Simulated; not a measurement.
# Ba2S4As, a composed functional: a self-consistent calculation at fixed positions

Program: an electronic-structure code (development build), plane waves with its own PAW datasets. The cell is a crystal's, with a point defect. It was generated, and needn't be a real material.

## Input

Lengths are in Å, energies in eV and positions fractional. Keys for the starting density, mixing and convergence are left out.

```yaml
crystal:
  lattice:
    - [-0.009468, 5.040848, 0.048599]
    - [4.965256, -2.529719, -0.007806]
    - [-0.43433, 2.439978, -8.283193]
  atoms:
    - { symbol: Ba, position: [0.163646, 0.721372, 0.77011] }
    - { symbol: Ba, position: [0.881701, 0.241221, 0.239671] }
    - { symbol: S, position: [0.528682, 0.30328, 0.994666] }
    - { symbol: S, position: [0.175612, 0.205939, 0.520834] }
    - { symbol: S, position: [0.505191, 0.707803, 0.015091] }
    - { symbol: S, position: [0.770706, 0.79235, 0.473624] }
    - { symbol: As, position: [0.413732, 0.337383, 0.758023] }
kpoints:
  mp_grid: { grid: [3, 2, 1], shift: [0, 0, 0] }
magnetization:
  spin_polarized: false
scf:
  occupations: { method: fermi_dirac, width: 0.0688 }
hamiltonian:
  pseudopotentials: { kind: paw }
  xc:
    exchange: pbe
    correlation: pbe
    exx: { coeff: 0.457, omega: 0.206 }
total_charge: 2
basis:
  ecutwfc: 420
```

## Result

The hybrid ran on the mesh above. Its free energy and density were then corrected to a 4×4×2 mesh, by adding the change that a PBE run showed between the two meshes.

- Free energy: -20404.2794 eV per cell, -2914.8971 eV per atom (its zero depends on the PAW datasets)
- Valence electrons: 57
- k-points at the start of the run: 4
- Spin: not polarised

Electrons near each atom are the smooth valence density's integral over a sphere (radii in Å: Ba 1.40, S 1.32, As 1.40). The spheres may overlap, only waves up to 11 Å⁻¹ are summed, and the values aren't ionic charges.

| Atom | Electrons |
|---|---|
| Ba 1 | 7.30 |
| Ba 2 | 7.22 |
| S 3 | 5.21 |
| S 4 | 5.10 |
| S 5 | 5.11 |
| S 6 | 5.02 |
| As 7 | 13.77 |

Long-wave Fourier components of the smooth valence density, as its integral over the cell times exp(-iG·r), in electrons:

| h k l | d, Å | Re | Im |
|---|---|---|---|
| 0 0 1 | 8.305 | 2.22 | 13.4 |
| 0 1 0 | 4.953 | -7.65 | -10.5 |
| 1 0 0 | 4.375 | -8.65 | -5.89 |
| 0 1 -1 | 4.361 | -5.84 | 7.49 |
| 1 -1 1 | 4.353 | 5.92 | 7.16 |
| 1 -1 0 | 4.336 | 11.6 | -1.88 |
| 1 0 1 | 4.283 | 5.74 | -11.3 |
| 0 1 1 | 4.154 | -3.75 | -7.65 |
| 0 0 2 | 4.152 | -7.23 | 1.69 |
| 1 0 -1 | 3.558 | -21.4 | 9.71 |
| 1 -1 2 | 3.506 | 6.64 | 4.39 |
| 1 -1 -1 | 3.479 | -15.0 | -9.43 |
| 1 0 2 | 3.414 | -0.24 | 6.42 |
| 0 1 -2 | 3.272 | 7.28 | 9.59 |

This state isn't known to be the ground state.
